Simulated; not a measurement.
# Ni2Cr4Se8, PBE: a self-consistent calculation at fixed positions

Program: an electronic-structure code (development build), plane waves with its own PAW datasets. The cell is a known structure type with other elements put in, at an estimated volume. It was generated, and needn't be a real material.

## Input

Lengths are in Å, energies in eV and positions fractional. Keys for the starting density, mixing and convergence are left out.

```yaml
crystal:
  lattice:
    - [0.0, 5.106288, 5.106288]
    - [5.106288, 0.0, 5.106288]
    - [5.106288, 5.106288, 0.0]
  atoms:
    - { symbol: Ni, position: [0.0, 0.0, 0.0] }
    - { symbol: Ni, position: [0.25, 0.25, 0.25] }
    - { symbol: Cr, position: [0.625, 0.625, 0.625] }
    - { symbol: Cr, position: [0.125, 0.625, 0.625] }
    - { symbol: Cr, position: [0.625, 0.625, 0.125] }
    - { symbol: Cr, position: [0.625, 0.125, 0.625] }
    - { symbol: Se, position: [0.385, 0.385, 0.385] }
    - { symbol: Se, position: [0.405, 0.865, 0.865] }
    - { symbol: Se, position: [0.385, 0.385, 0.845] }
    - { symbol: Se, position: [0.865, 0.405, 0.865] }
    - { symbol: Se, position: [0.845, 0.385, 0.385] }
    - { symbol: Se, position: [0.865, 0.865, 0.865] }
    - { symbol: Se, position: [0.385, 0.845, 0.385] }
    - { symbol: Se, position: [0.865, 0.865, 0.405] }
kpoints:
  mp_grid: { grid: [3, 3, 3], shift: [0.0, 0.0, 0.0] }
magnetization:
  spin_polarized: false
scf:
  occupations: { method: fermi_dirac }
  lower_state_search: "off"
hamiltonian:
  pseudopotentials: { kind: paw }
  xc: pbe
basis:
  ecutwfc: 420
```

## Result

- Free energy: -68945.8054 eV per cell, -4924.7004 eV per atom (its zero depends on the PAW datasets)
- Energy extrapolated to zero smearing: -68945.4247 eV per cell
- Valence electrons: 220
- k-points at the start of the run: 4
- Spin: not polarised

Electrons near each atom are the smooth valence density's integral over a sphere (radii in Å: Ni 1.38, Cr 1.40, Se 1.40). The spheres may overlap, only waves up to 11 Å⁻¹ are summed, and the values aren't ionic charges.

| Atom | Electrons |
|---|---|
| Ni 1 | 17.62 |
| Ni 2 | 17.62 |
| Cr 3 | 13.59 |
| Cr 4 | 13.59 |
| Cr 5 | 13.59 |
| Cr 6 | 13.59 |
| Se 7 | 15.18 |
| Se 8 | 15.18 |
| Se 9 | 15.18 |
| Se 10 | 15.18 |
| Se 11 | 15.18 |
| Se 12 | 15.18 |
| Se 13 | 15.18 |
| Se 14 | 15.18 |

Long-wave Fourier components of the smooth valence density, as its integral over the cell times exp(-iG·r), in electrons:

| h k l | d, Å | Re | Im |
|---|---|---|---|
| 0 0 1 | 5.896 | -8.51 | 8.51 |
| 0 1 0 | 5.896 | -8.51 | 8.51 |
| 1 0 0 | 5.896 | -8.51 | 8.51 |
| 1 1 1 | 5.896 | -8.51 | -8.51 |
| 0 1 -1 | 3.611 | 30.8 | 0.00 |
| 1 0 -1 | 3.611 | 30.8 | 0.00 |
| 1 1 2 | 3.611 | 30.8 | 0.00 |
| 1 2 1 | 3.611 | 30.8 | 0.00 |
| 1 -1 0 | 3.611 | 30.8 | 0.00 |
| 2 1 1 | 3.611 | 30.8 | 0.00 |
| 0 1 2 | 3.079 | 25.2 | 25.2 |
| 0 2 1 | 3.079 | 25.2 | 25.2 |
| 1 0 2 | 3.079 | 25.2 | 25.2 |
| 1 1 -1 | 3.079 | 25.2 | -25.2 |

This state isn't known to be the ground state.
